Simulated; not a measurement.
# TbAs, a composed functional: a self-consistent calculation at fixed positions

Program: an electronic-structure code (development build), plane waves with its own PAW datasets. The cell is a known structure type with other elements put in, at an estimated volume. It was generated, and needn't be a real material.

## Input

Lengths are in Å, energies in eV and positions fractional. Keys for the starting density, mixing and convergence are left out.

```yaml
crystal:
  lattice:
    - [0.0, 2.950292, 2.950292]
    - [2.950292, 0.0, 2.950292]
    - [2.950292, 2.950292, 0.0]
  atoms:
    - { symbol: Tb, position: [0.0, 0.0, 0.0] }
    - { symbol: As, position: [0.5, 0.5, 0.5] }
kpoints:
  mp_grid: { grid: [5, 5, 5], shift: [0.0, 0.0, 0.0] }
magnetization:
  spin_polarized: false
scf:
  occupations: { method: fermi_dirac }
  lower_state_search: standard
hamiltonian:
  pseudopotentials: { kind: paw }
  xc: { exchange: r2scan, correlation: pbe }
basis:
  ecutwfc: 500
```

## Result

- Free energy: -14817.6871 eV per cell, -7408.8435 eV per atom (its zero depends on the PAW datasets)
- Energy extrapolated to zero smearing: -14817.6696 eV per cell
- Valence electrons: 34
- k-points at the start of the run: 63 (the crystal's symmetry wasn't imposed)
- Spin: not polarised

Electrons near each atom are the smooth valence density's integral over a sphere (radii in Å: Tb 1.40, As 1.40). The spheres may overlap, only waves up to 11 Å⁻¹ are summed, and the values aren't ionic charges.

| Atom | Electrons |
|---|---|
| Tb 1 | 16.68 |
| As 2 | 14.27 |

Long-wave Fourier components of the smooth valence density, as its integral over the cell times exp(-iG·r), in electrons:

| h k l | d, Å | Re | Im |
|---|---|---|---|
| 0 1 0 | 3.407 | 1.59 | 0.00 |
| 1 0 0 | 3.407 | 1.59 | 0.00 |
| 0 0 1 | 3.407 | 1.59 | 0.00 |
| 1 1 1 | 3.407 | 1.60 | 0.00 |
| 0 1 1 | 2.950 | 21.4 | 0.00 |
| 1 0 1 | 2.950 | 21.4 | 0.00 |
| 1 1 0 | 2.950 | 21.4 | 0.00 |
| 1 -1 0 | 2.086 | 15.5 | 0.00 |
| 0 1 -1 | 2.086 | 15.5 | 0.00 |
| 1 0 -1 | 2.086 | 15.5 | 0.00 |
| 1 2 1 | 2.086 | 15.5 | 0.00 |
| 2 1 1 | 2.086 | 15.5 | 0.00 |
| 1 1 2 | 2.086 | 15.5 | 0.00 |
| 1 -1 1 | 1.779 | 0.28 | 0.00 |

This state isn't known to be the ground state.
